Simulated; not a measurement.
# CoO2C2N2, PBE: a self-consistent calculation at fixed positions

Program: an electronic-structure code (development build), plane waves with its own PAW datasets. The system is an isolated atom, molecule or cluster in a periodic box.

## Input

Lengths are in Å, energies in eV and positions fractional. Keys for the starting density, mixing and convergence are left out.

```yaml
crystal:
  lattice:
    - [15.0161, 0.0, 0.0]
    - [0.0, 15.0161, 0.0]
    - [0.0, 0.0, 15.0161]
  atoms:
    - { symbol: Co, position: [0.5, 0.5, 0.5], spin: 3 }
    - { symbol: O, position: [0.56698273, 0.56698273, 0.56698273] }
    - { symbol: O, position: [0.56698273, 0.43301727, 0.43301727] }
    - { symbol: C, position: [0.427223941, 0.572776059, 0.427223941] }
    - { symbol: "N", position: [0.382623391, 0.617376609, 0.382623391] }
    - { symbol: C, position: [0.427223941, 0.427223941, 0.572776059] }
    - { symbol: "N", position: [0.382623391, 0.382623391, 0.617376609] }
kpoints:
  mp_grid: { grid: [1, 1, 1], shift: [0.0, 0.0, 0.0] }
magnetization:
  spin_polarized: true
scf:
  occupations: { method: fermi_dirac }
hamiltonian:
  pseudopotentials: { kind: paw }
  xc: pbe
basis:
  ecutwfc: 420
```

## Result

- Free energy: -7520.7067 eV per cell, -1074.3867 eV per atom (its zero depends on the PAW datasets)
- Energy extrapolated to zero smearing: -7520.6931 eV per cell
- Valence electrons: 47
- k-points at the start of the run: 1
- Spin: collinear
- Total spin moment of the cell: about 1.0 μB

Electrons near each atom are the smooth valence density's integral over a sphere (radii in Å: Co 1.39, O 0.95, C 1.06, N 1.02). The spheres may overlap, only waves up to 11 Å⁻¹ are summed, and the values aren't ionic charges. The spin moments are the program's own, from other spheres that don't overlap.

| Atom | Electrons | Spin moment, μB |
|---|---|---|
| Co 1 | 17.80 | 0.23 |
| O 2 | 5.32 | 0.37 |
| O 3 | 5.32 | 0.37 |
| C 4 | 4.61 | -0.01 |
| N 5 | 5.17 | -0.01 |
| C 6 | 4.61 | -0.01 |
| N 7 | 5.17 | -0.01 |

Long-wave Fourier components of the smooth valence density, as its integral over the cell times exp(-iG·r), in electrons:

| h k l | d, Å | Re | Im |
|---|---|---|---|
| 0 0 1 | 15.016 | -41.7 | 0.00 |
| 0 1 0 | 15.016 | -41.7 | 0.00 |
| 1 0 0 | 15.016 | -41.7 | -5.32 |
| 0 1 1 | 10.618 | 41.5 | 0.00 |
| 0 1 -1 | 10.618 | 33.4 | 0.00 |
| 1 0 1 | 10.618 | 37.4 | 3.51 |
| 1 0 -1 | 10.618 | 37.4 | 3.51 |
| 1 1 0 | 10.618 | 37.4 | 3.51 |
| 1 -1 0 | 10.618 | 37.4 | 3.51 |
| 1 1 1 | 8.669 | -36.8 | -6.64 |
| 1 1 -1 | 8.669 | -31.2 | 2.19 |
| 1 -1 1 | 8.669 | -31.2 | 2.19 |
| 1 -1 -1 | 8.669 | -36.8 | -6.64 |
| 0 0 2 | 7.508 | 28.6 | 0.00 |

This state isn't known to be the ground state.
